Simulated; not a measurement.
# RuMn3N, PBE: a self-consistent calculation at fixed positions

Program: an electronic-structure code (development build), plane waves with its own PAW datasets. The cell is a known structure type with other elements put in, at an estimated volume. It was generated, and needn't be a real material.

## Input

Lengths are in Å, energies in eV and positions fractional. Keys for the starting density, mixing and convergence are left out.

```yaml
crystal:
  lattice:
    - [3.88582, 0.0, 0.0]
    - [0.0, 3.88582, 0.0]
    - [0.0, 0.0, 3.88582]
  atoms:
    - { symbol: Ru, position: [0.0, 0.0, 0.0] }
    - { symbol: Mn, position: [0.0, 0.5, 0.5] }
    - { symbol: Mn, position: [0.5, 0.0, 0.5] }
    - { symbol: Mn, position: [0.5, 0.5, 0.0] }
    - { symbol: "N", position: [0.5, 0.5, 0.5] }
kpoints:
  mp_grid: { grid: [5, 5, 5], shift: [0.5, 0.5, 0.5] }
magnetization:
  spin_polarized: false
scf:
  occupations: { method: gaussian, width: 0.0234 }
  lower_state_search: "off"
hamiltonian:
  pseudopotentials: { kind: paw }
  xc: pbe
basis:
  ecutwfc: 420
```

## Result

- Free energy: -17958.9584 eV per cell, -3591.7917 eV per atom (its zero depends on the PAW datasets)
- Energy extrapolated to zero smearing: -17958.9563 eV per cell
- Valence electrons: 66
- k-points at the start of the run: 10
- Spin: not polarised

Electrons near each atom are the smooth valence density's integral over a sphere (radii in Å: Ru 1.40, Mn 1.40, N 1.02). The spheres may overlap, only waves up to 11 Å⁻¹ are summed, and the values aren't ionic charges.

| Atom | Electrons |
|---|---|
| Ru 1 | 15.03 |
| Mn 2 | 15.06 |
| Mn 3 | 15.06 |
| Mn 4 | 15.06 |
| N 5 | 5.17 |

Long-wave Fourier components of the smooth valence density, as its integral over the cell times exp(-iG·r), in electrons:

| h k l | d, Å | Re | Im |
|---|---|---|---|
| 0 0 1 | 3.886 | -4.03 | 0.00 |
| 0 1 0 | 3.886 | -4.03 | 0.00 |
| 1 0 0 | 3.886 | -4.03 | 0.00 |
| 0 1 1 | 2.748 | 2.05 | 0.00 |
| 0 1 -1 | 2.748 | 2.05 | 0.00 |
| 1 0 1 | 2.748 | 2.05 | 0.00 |
| 1 0 -1 | 2.748 | 2.05 | 0.00 |
| 1 1 0 | 2.748 | 2.05 | 0.00 |
| 1 -1 0 | 2.748 | 2.05 | 0.00 |
| 1 1 1 | 2.244 | 29.3 | 0.00 |
| 1 1 -1 | 2.244 | 29.3 | 0.00 |
| 1 -1 1 | 2.244 | 29.3 | 0.00 |
| 1 -1 -1 | 2.244 | 29.3 | 0.00 |
| 0 0 2 | 1.943 | 29.1 | 0.00 |

This state isn't known to be the ground state.
